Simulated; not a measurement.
# CH4, r2SCAN: a self-consistent calculation at fixed positions

Program: an electronic-structure code (development build), plane waves with its own PAW datasets. The system is an isolated atom, molecule or cluster in a periodic box.

## Input

Lengths are in Å, energies in eV and positions fractional. Keys for the starting density, mixing and convergence are left out.

```yaml
crystal:
  lattice:
    - [9.561462, 0.0, 0.0]
    - [0.0, 9.532367, 0.0]
    - [0.0, 0.0, 9.435137]
  atoms:
    - { symbol: C, position: [0.490914673, 0.493136356, 0.503290017] }
    - { symbol: H, position: [0.438234637, 0.4215973, 0.574058056] }
    - { symbol: H, position: [0.526988528, 0.5784027, 0.559099524] }
    - { symbol: H, position: [0.42031441, 0.524027885, 0.425941944] }
    - { symbol: H, position: [0.57968559, 0.443288383, 0.456469121] }
kpoints:
  mp_grid: { grid: [1, 1, 1], shift: [0.0, 0.0, 0.0] }
magnetization:
  spin_polarized: false
scf:
  occupations: { method: gaussian, width: 0.019 }
  lower_state_search: "off"
hamiltonian:
  pseudopotentials: { kind: paw }
  xc: r2scan
basis:
  ecutwfc: 500
```

## Result

- Free energy: -316.5693 eV per cell, -63.3139 eV per atom (its zero depends on the PAW datasets)
- Energy extrapolated to zero smearing: -316.5693 eV per cell
- Valence electrons: 8
- k-points at the start of the run: 1
- Spin: not polarised

Electrons near each atom are the smooth valence density's integral over a sphere (radii in Å: C 1.06, H 0.66). The spheres may overlap, only waves up to 11 Å⁻¹ are summed, and the values aren't ionic charges.

| Atom | Electrons |
|---|---|
| C 1 | 4.77 |
| H 2 | 0.89 |
| H 3 | 0.96 |
| H 4 | 0.94 |
| H 5 | 0.90 |

Long-wave Fourier components of the smooth valence density, as its integral over the cell times exp(-iG·r), in electrons:

| h k l | d, Å | Re | Im |
|---|---|---|---|
| 1 0 0 | 9.562 | -7.32 | -0.42 |
| 0 1 0 | 9.532 | -7.34 | -0.36 |
| 0 0 1 | 9.435 | -7.33 | 0.17 |
| 1 1 0 | 6.751 | 6.70 | 0.69 |
| 1 -1 0 | 6.751 | 6.74 | 0.10 |
| 1 0 1 | 6.716 | 6.74 | 0.15 |
| 1 0 -1 | 6.716 | 6.69 | 0.55 |
| 0 1 1 | 6.706 | 6.75 | 0.23 |
| 0 1 -1 | 6.706 | 6.71 | 0.42 |
| 1 1 1 | 5.490 | -6.18 | -0.61 |
| 1 1 -1 | 5.490 | -6.14 | -0.59 |
| 1 -1 1 | 5.490 | -6.19 | 0.21 |
| 1 -1 -1 | 5.490 | -6.19 | -0.34 |
| 2 0 0 | 4.781 | 5.61 | 0.68 |

This state isn't known to be the ground state.
